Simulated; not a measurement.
# Se8CuFeCr4S, r2SCAN: a self-consistent calculation at fixed positions

Program: an electronic-structure code (development build), plane waves with its own PAW datasets. The cell is a crystal's, with a point defect. It was generated, and needn't be a real material.

## Input

Lengths are in Å, energies in eV and positions fractional. Keys for the starting density, mixing and convergence are left out.

```yaml
crystal:
  lattice:
    - [0.05037, 5.035363, 5.059254]
    - [6.044465, -0.29853, 5.408153]
    - [5.641566, 4.981364, 0.104369]
  atoms:
    - { symbol: Se, position: [0.580385, 0.622662, 0.610338] }
    - { symbol: Se, position: [0.118735, 0.626884, 0.636949] }
    - { symbol: Se, position: [0.578525, 0.633352, 0.148504] }
    - { symbol: Se, position: [0.638158, 0.123295, 0.6275] }
    - { symbol: Se, position: [0.104166, 0.146562, 0.153157] }
    - { symbol: Se, position: [0.628858, 0.147036, 0.115342] }
    - { symbol: Se, position: [0.102125, 0.116007, 0.613162] }
    - { symbol: Se, position: [0.118764, 0.60462, 0.148991] }
    - { symbol: Cu, position: [0.764538, 0.754502, 0.722593] }
    - { symbol: Fe, position: [0.998709, 0.005628, 0.993819] }
    - { symbol: Cr, position: [0.388244, 0.37712, 0.37631] }
    - { symbol: Cr, position: [0.903949, 0.36361, 0.369053] }
    - { symbol: Cr, position: [0.376542, 0.384843, 0.875877] }
    - { symbol: Cr, position: [0.374428, 0.888726, 0.355427] }
    - { symbol: S, position: [0.326673, 0.783597, 0.085056] }
kpoints:
  mp_grid: { grid: [3, 3, 3], shift: [0.0, 0.0, 0.5] }
magnetization:
  spin_polarized: false
scf:
  occupations: { method: fermi_dirac, width: 0.0298 }
  lower_state_search: "off"
hamiltonian:
  pseudopotentials: { kind: paw }
  xc: r2scan
total_charge: 2
basis:
  ecutwfc: 500
```

## Result

- Free energy: -69388.9816 eV per cell, -4625.9321 eV per atom (its zero depends on the PAW datasets)
- Energy extrapolated to zero smearing: -69388.9528 eV per cell
- Valence electrons: 223
- k-points at the start of the run: 14
- Spin: not polarised

Electrons near each atom are the smooth valence density's integral over a sphere (radii in Å: Se 1.40, Cu 1.40, Fe 1.40, Cr 1.40, S 1.32). The spheres may overlap, only waves up to 11 Å⁻¹ are summed, and the values aren't ionic charges.

| Atom | Electrons |
|---|---|
| Se 1 | 15.05 |
| Se 2 | 15.05 |
| Se 3 | 15.82 |
| Se 4 | 14.88 |
| Se 5 | 15.00 |
| Se 6 | 15.01 |
| Se 7 | 15.04 |
| Se 8 | 15.17 |
| Cu 9 | 18.52 |
| Fe 10 | 15.62 |
| Cr 11 | 13.01 |
| Cr 12 | 13.21 |
| Cr 13 | 13.06 |
| Cr 14 | 13.05 |
| S 15 | 6.22 |

Long-wave Fourier components of the smooth valence density, as its integral over the cell times exp(-iG·r), in electrons:

| h k l | d, Å | Re | Im |
|---|---|---|---|
| 0 1 0 | 6.584 | -3.79 | 0.60 |
| 1 1 1 | 6.112 | -9.35 | 2.76 |
| 1 0 0 | 6.043 | -3.28 | -6.76 |
| 0 0 1 | 5.996 | -5.88 | -7.77 |
| 0 1 1 | 5.794 | -5.02 | 1.15 |
| 1 1 0 | 5.165 | 10.6 | -0.19 |
| 1 0 1 | 5.146 | -12.5 | -2.37 |
| 1 2 1 | 4.019 | 33.3 | -0.21 |
| 1 -1 0 | 3.971 | 24.3 | 14.3 |
| 1 1 2 | 3.735 | 30.0 | -5.50 |
| 0 1 -1 | 3.728 | 27.6 | -4.48 |
| 1 0 -1 | 3.710 | 28.5 | -6.49 |
| 0 2 1 | 3.583 | 21.2 | -16.3 |
| 2 1 1 | 3.569 | 25.6 | 7.06 |

This state isn't known to be the ground state.
